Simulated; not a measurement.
# Bi2O4ClGd, r2SCAN: a self-consistent calculation at fixed positions

Program: an electronic-structure code (development build), plane waves with its own PAW datasets. The cell is strained, with displaced atoms. It was generated, and needn't be a real material.

## Input

Lengths are in Å, energies in eV and positions fractional. Keys for the starting density, mixing and convergence are left out.

```yaml
crystal:
  lattice:
    - [3.891875, -0.009607, 0.009815]
    - [-0.009607, 3.806486, -0.020909]
    - [0.022595, -0.048132, 8.750364]
  atoms:
    - { symbol: Bi, position: [0.529585, 0.493742, 0.728135] }
    - { symbol: Bi, position: [0.508404, 0.5083, 0.264083] }
    - { symbol: O, position: [0.533556, 0.024622, 0.85323] }
    - { symbol: O, position: [0.007982, 0.472809, 0.830436] }
    - { symbol: O, position: [0.478131, 0.009272, 0.145725] }
    - { symbol: O, position: [0.043787, 0.513495, 0.159164] }
    - { symbol: Cl, position: [0.024045, 0.958882, 0.505057] }
    - { symbol: Gd, position: [0.953092, 0.974388, 0.980946] }
kpoints:
  mp_grid: { grid: [5, 5, 2], shift: [0.0, 0.0, 0.5] }
magnetization:
  spin_polarized: false
scf:
  occupations: { method: fermi_dirac }
  lower_state_search: standard
hamiltonian:
  pseudopotentials: { kind: paw }
  xc: r2scan
basis:
  ecutwfc: 500
```

## Result

- Free energy: -37522.9290 eV per cell, -4690.3661 eV per atom (its zero depends on the PAW datasets)
- Energy extrapolated to zero smearing: -37522.8525 eV per cell
- Valence electrons: 79
- k-points at the start of the run: 25
- Spin: not polarised

Electrons near each atom are the smooth valence density's integral over a sphere (radii in Å: Bi 1.40, O 0.95, Cl 1.28, Gd 1.40). The spheres may overlap, only waves up to 11 Å⁻¹ are summed, and the values aren't ionic charges.

| Atom | Electrons |
|---|---|
| Bi 1 | 12.87 |
| Bi 2 | 12.89 |
| O 3 | 5.87 |
| O 4 | 5.82 |
| O 5 | 5.76 |
| O 6 | 5.78 |
| Cl 7 | 6.21 |
| Gd 8 | 16.08 |

Long-wave Fourier components of the smooth valence density, as its integral over the cell times exp(-iG·r), in electrons:

| h k l | d, Å | Re | Im |
|---|---|---|---|
| 0 0 1 | 8.750 | 19.9 | 2.26 |
| 0 0 2 | 4.375 | -10.2 | 1.46 |
| 1 0 0 | 3.892 | -2.55 | 3.98 |
| 0 1 0 | 3.806 | -2.37 | 1.81 |
| 1 0 1 | 3.563 | 4.46 | 5.22 |
| 1 0 -1 | 3.549 | 12.1 | 1.08 |
| 0 1 -1 | 3.504 | 8.58 | -1.49 |
| 0 1 1 | 3.476 | 12.5 | 1.39 |
| 0 0 3 | 2.917 | -5.77 | 3.36 |
| 1 0 2 | 2.915 | 22.8 | 3.84 |
| 1 0 -2 | 2.901 | 28.5 | -1.59 |
| 0 1 -2 | 2.887 | 28.6 | -0.31 |
| 0 1 2 | 2.856 | 30.1 | 5.88 |
| 1 -1 0 | 2.728 | 9.44 | -0.34 |

This state isn't known to be the ground state.
